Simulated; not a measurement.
# Sb8V2, r2SCAN: a self-consistent calculation at fixed positions

Program: an electronic-structure code (development build), plane waves with its own PAW datasets. The cell is a known structure type with other elements put in, at an estimated volume. It was generated, and needn't be a real material.

## Input

Lengths are in Å, energies in eV and positions fractional. Keys for the starting density, mixing and convergence are left out.

```yaml
crystal:
  lattice:
    - [6.052583, 0.0, 0.0]
    - [3.026291, -6.328223, 0.0]
    - [2.410433, 0.0, -6.322227]
  atoms:
    - { symbol: Sb, position: [0.49914, 0.55312, 0.8114] }
    - { symbol: Sb, position: [0.94774, 0.55312, 0.6886] }
    - { symbol: Sb, position: [0.50086, 0.44688, 0.1886] }
    - { symbol: Sb, position: [0.05226, 0.44688, 0.3114] }
    - { symbol: V, position: [0.06271, 0.87458, 0.75] }
    - { symbol: V, position: [0.93729, 0.12542, 0.25] }
    - { symbol: Sb, position: [0.36728, 0.81884, 0.322] }
    - { symbol: Sb, position: [0.81388, 0.81884, 0.178] }
    - { symbol: Sb, position: [0.63272, 0.18116, 0.678] }
    - { symbol: Sb, position: [0.18612, 0.18116, 0.822] }
kpoints:
  mp_grid: { grid: [4, 3, 3], shift: [0.5, 0.5, 0.5] }
magnetization:
  spin_polarized: false
scf:
  occupations: { method: fermi_dirac }
  lower_state_search: "off"
hamiltonian:
  pseudopotentials: { kind: paw }
  xc: r2scan
basis:
  ecutwfc: 500
```

## Result

- Free energy: -57822.2330 eV per cell, -5782.2233 eV per atom (its zero depends on the PAW datasets)
- Energy extrapolated to zero smearing: -57822.1201 eV per cell
- Valence electrons: 146
- k-points at the start of the run: 18
- Spin: not polarised

Electrons near each atom are the smooth valence density's integral over a sphere (radii in Å: Sb 1.40, V 1.40). The spheres may overlap, only waves up to 11 Å⁻¹ are summed, and the values aren't ionic charges.

| Atom | Electrons |
|---|---|
| Sb 1 | 13.51 |
| Sb 2 | 13.51 |
| Sb 3 | 13.51 |
| Sb 4 | 13.51 |
| V 5 | 12.03 |
| V 6 | 12.03 |
| Sb 7 | 13.40 |
| Sb 8 | 13.40 |
| Sb 9 | 13.40 |
| Sb 10 | 13.40 |

Long-wave Fourier components of the smooth valence density, as its integral over the cell times exp(-iG·r), in electrons:

| h k l | d, Å | Re | Im |
|---|---|---|---|
| 0 1 0 | 6.328 | -10.8 | 0.00 |
| 1 0 0 | 5.163 | 12.2 | 0.00 |
| 1 1 0 | 5.163 | 12.2 | 0.00 |
| 1 0 1 | 4.845 | -1.18 | 0.00 |
| 1 1 1 | 4.845 | 1.18 | 0.00 |
| 0 1 1 | 4.473 | 8.72 | 0.00 |
| 0 1 -1 | 4.473 | -8.72 | 0.00 |
| 1 0 -1 | 3.482 | -9.74 | 0.00 |
| 1 1 -1 | 3.482 | 9.74 | 0.00 |
| 1 2 0 | 3.382 | 10.6 | 0.00 |
| 1 -1 0 | 3.382 | 10.6 | 0.00 |
| 1 2 1 | 3.287 | -55.8 | 0.00 |
| 1 -1 1 | 3.287 | 55.8 | 0.00 |
| 1 0 2 | 3.199 | 16.4 | 0.00 |

This state isn't known to be the ground state.
